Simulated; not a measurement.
# Y2BaNiO5, r2SCAN: a self-consistent calculation at fixed positions

Program: an electronic-structure code (development build), plane waves with its own PAW datasets. The cell is strained, with displaced atoms. It was generated, and needn't be a real material.

## Input

Lengths are in Å, energies in eV and positions fractional. Keys for the starting density, mixing and convergence are left out.

```yaml
crystal:
  lattice:
    - [-0.092694, 5.875548, -0.08531]
    - [3.90098, -0.060487, 0.073452]
    - [1.793389, 2.991471, -5.775904]
  atoms:
    - { symbol: "Y", position: [0.673819, 0.164163, 0.633324] }
    - { symbol: "Y", position: [0.299737, 0.796181, 0.40609] }
    - { symbol: Ba, position: [0.048214, 0.014239, 0.964418] }
    - { symbol: Ni, position: [0.502805, 0.48823, 0.019152] }
    - { symbol: O, position: [0.139936, 0.40192, 0.284423] }
    - { symbol: O, position: [0.653994, 0.422979, 0.243889] }
    - { symbol: O, position: [0.873277, 0.691729, 0.713624] }
    - { symbol: O, position: [0.448474, 0.638212, 0.642321] }
    - { symbol: O, position: [0.514908, 0.984774, 0.977147] }
kpoints:
  mp_grid: { grid: [4, 5, 3], shift: [0.5, 0.0, 0.0] }
magnetization:
  spin_polarized: false
scf:
  occupations: { method: fermi_dirac }
  lower_state_search: "off"
hamiltonian:
  pseudopotentials: { kind: paw }
  xc: r2scan
basis:
  ecutwfc: 500
```

## Result

- Free energy: -22383.2412 eV per cell, -2487.0268 eV per atom (its zero depends on the PAW datasets)
- Energy extrapolated to zero smearing: -22383.1603 eV per cell
- Valence electrons: 80
- k-points at the start of the run: 30
- Spin: not polarised

Electrons near each atom are the smooth valence density's integral over a sphere (radii in Å: Y 1.40, Ba 1.40, Ni 1.38, O 0.95). The spheres may overlap, only waves up to 11 Å⁻¹ are summed, and the values aren't ionic charges.

| Atom | Electrons |
|---|---|
| Y 1 | 9.09 |
| Y 2 | 8.95 |
| Ba 3 | 7.35 |
| Ni 4 | 17.98 |
| O 5 | 5.65 |
| O 6 | 5.61 |
| O 7 | 5.67 |
| O 8 | 5.73 |
| O 9 | 5.83 |

Long-wave Fourier components of the smooth valence density, as its integral over the cell times exp(-iG·r), in electrons:

| h k l | d, Å | Re | Im |
|---|---|---|---|
| 0 0 1 | 5.765 | 10.2 | 0.68 |
| 1 0 1 | 5.293 | -20.6 | 2.28 |
| 1 0 0 | 5.174 | -22.6 | 0.93 |
| 0 1 0 | 3.735 | -13.7 | 3.02 |
| 0 1 1 | 3.651 | -11.1 | 3.72 |
| 1 -1 0 | 3.294 | 5.57 | -0.65 |
| 1 0 2 | 3.258 | -4.77 | 2.71 |
| 1 1 1 | 3.203 | 0.30 | -3.17 |
| 1 0 -1 | 3.175 | -2.20 | 1.45 |
| 2 0 1 | 2.936 | 13.8 | 0.24 |
| 1 -1 1 | 2.920 | 18.6 | -3.74 |
| 0 0 2 | 2.883 | 7.95 | -5.62 |
| 1 1 0 | 2.818 | 17.6 | -0.41 |
| 1 -1 -1 | 2.803 | 17.3 | -4.46 |

This state isn't known to be the ground state.
